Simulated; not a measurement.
# Zn2Fe4O8, PBE +U: a self-consistent calculation at fixed positions

Program: an electronic-structure code (development build), plane waves with its own PAW datasets. The cell is a known structure type with other elements put in, at an estimated volume. It was generated, and needn't be a real material.

## Input

Lengths are in Å, energies in eV and positions fractional. Keys for the starting density, mixing and convergence are left out.

```yaml
crystal:
  lattice:
    - [0.0, 4.16678966, 4.16678966]
    - [4.16678966, 0.0, 4.16678966]
    - [4.16678966, 4.16678966, 0.0]
  atoms:
    - { symbol: Zn, position: [0.125, 0.125, 0.125] }
    - { symbol: Zn, position: [0.875, 0.875, 0.875] }
    - { symbol: Fe, position: [0.5, 0.5, 0.5], spin: 4.0 }
    - { symbol: Fe, position: [0.0, 0.5, 0.5], spin: -4.0 }
    - { symbol: Fe, position: [0.5, 0.5, 0.0], spin: 4.0 }
    - { symbol: Fe, position: [0.5, 0.0, 0.5], spin: -4.0 }
    - { symbol: O, position: [0.2615, 0.2615, 0.2615] }
    - { symbol: O, position: [0.2845, 0.7385, 0.7385] }
    - { symbol: O, position: [0.2615, 0.2615, 0.7155] }
    - { symbol: O, position: [0.7385, 0.2845, 0.7385] }
    - { symbol: O, position: [0.7155, 0.2615, 0.2615] }
    - { symbol: O, position: [0.7385, 0.7385, 0.7385] }
    - { symbol: O, position: [0.2615, 0.7155, 0.2615] }
    - { symbol: O, position: [0.7385, 0.7385, 0.2845] }
kpoints:
  mp_grid: { grid: [4, 4, 4], shift: [0.0, 0.0, 0.0] }
magnetization:
  spin_polarized: true
scf:
  occupations: { method: fermi_dirac }
hamiltonian:
  pseudopotentials: { kind: paw }
  xc: pbe
  hubbard:
    projectors: all-electron-ortho-atomic
    sites: [{ species: Fe, l: d, u_eff: 2.72 }]
total_charge: -2
basis:
  ecutwfc: 420
```

## Result

- Free energy: -29069.0106 eV per cell, -2076.3579 eV per atom (its zero depends on the PAW datasets)
- Energy extrapolated to zero smearing: -29068.9431 eV per cell
- Valence electrons: 138
- k-points at the start of the run: 18
- Spin: collinear
- Total spin moment of the cell: about 0.0 μB

Electrons near each atom are the smooth valence density's integral over a sphere (radii in Å: Zn 1.40, Fe 1.40, O 0.95). The spheres may overlap, only waves up to 11 Å⁻¹ are summed, and the values aren't ionic charges. The spin moments are the program's own, from other spheres that don't overlap.

| Atom | Electrons | Spin moment, μB |
|---|---|---|
| Zn 1 | 11.89 | 0.00 |
| Zn 2 | 11.89 | 0.00 |
| Fe 3 | 16.28 | 3.55 |
| Fe 4 | 16.28 | -3.55 |
| Fe 5 | 16.28 | 3.55 |
| Fe 6 | 16.28 | -3.55 |
| O 7 | 5.82 | -0.06 |
| O 8 | 5.82 | 0.06 |
| O 9 | 5.82 | -0.06 |
| O 10 | 5.82 | 0.06 |
| O 11 | 5.82 | 0.06 |
| O 12 | 5.82 | -0.06 |
| O 13 | 5.82 | 0.06 |
| O 14 | 5.82 | -0.06 |

Long-wave Fourier components of the smooth valence density, as its integral over the cell times exp(-iG·r), in electrons:

| h k l | d, Å | Re | Im |
|---|---|---|---|
| 0 0 1 | 4.811 | -17.6 | 0.00 |
| 0 1 0 | 4.811 | -17.6 | 0.00 |
| 1 0 0 | 4.811 | -17.6 | 0.00 |
| 1 1 1 | 4.811 | 17.6 | 0.00 |
| 0 1 -1 | 2.946 | 17.4 | 0.00 |
| 1 0 -1 | 2.946 | 17.4 | 0.00 |
| 1 1 2 | 2.946 | -17.3 | 0.00 |
| 1 -1 0 | 2.946 | 17.3 | 0.00 |
| 1 2 1 | 2.946 | -17.4 | 0.00 |
| 2 1 1 | 2.946 | -17.4 | 0.00 |
| 0 1 2 | 2.513 | -29.8 | 0.00 |
| 0 2 1 | 2.513 | -29.8 | 0.00 |
| 1 0 2 | 2.513 | -29.8 | 0.00 |
| 1 1 -1 | 2.513 | 29.9 | 0.00 |

This state isn't known to be the ground state.
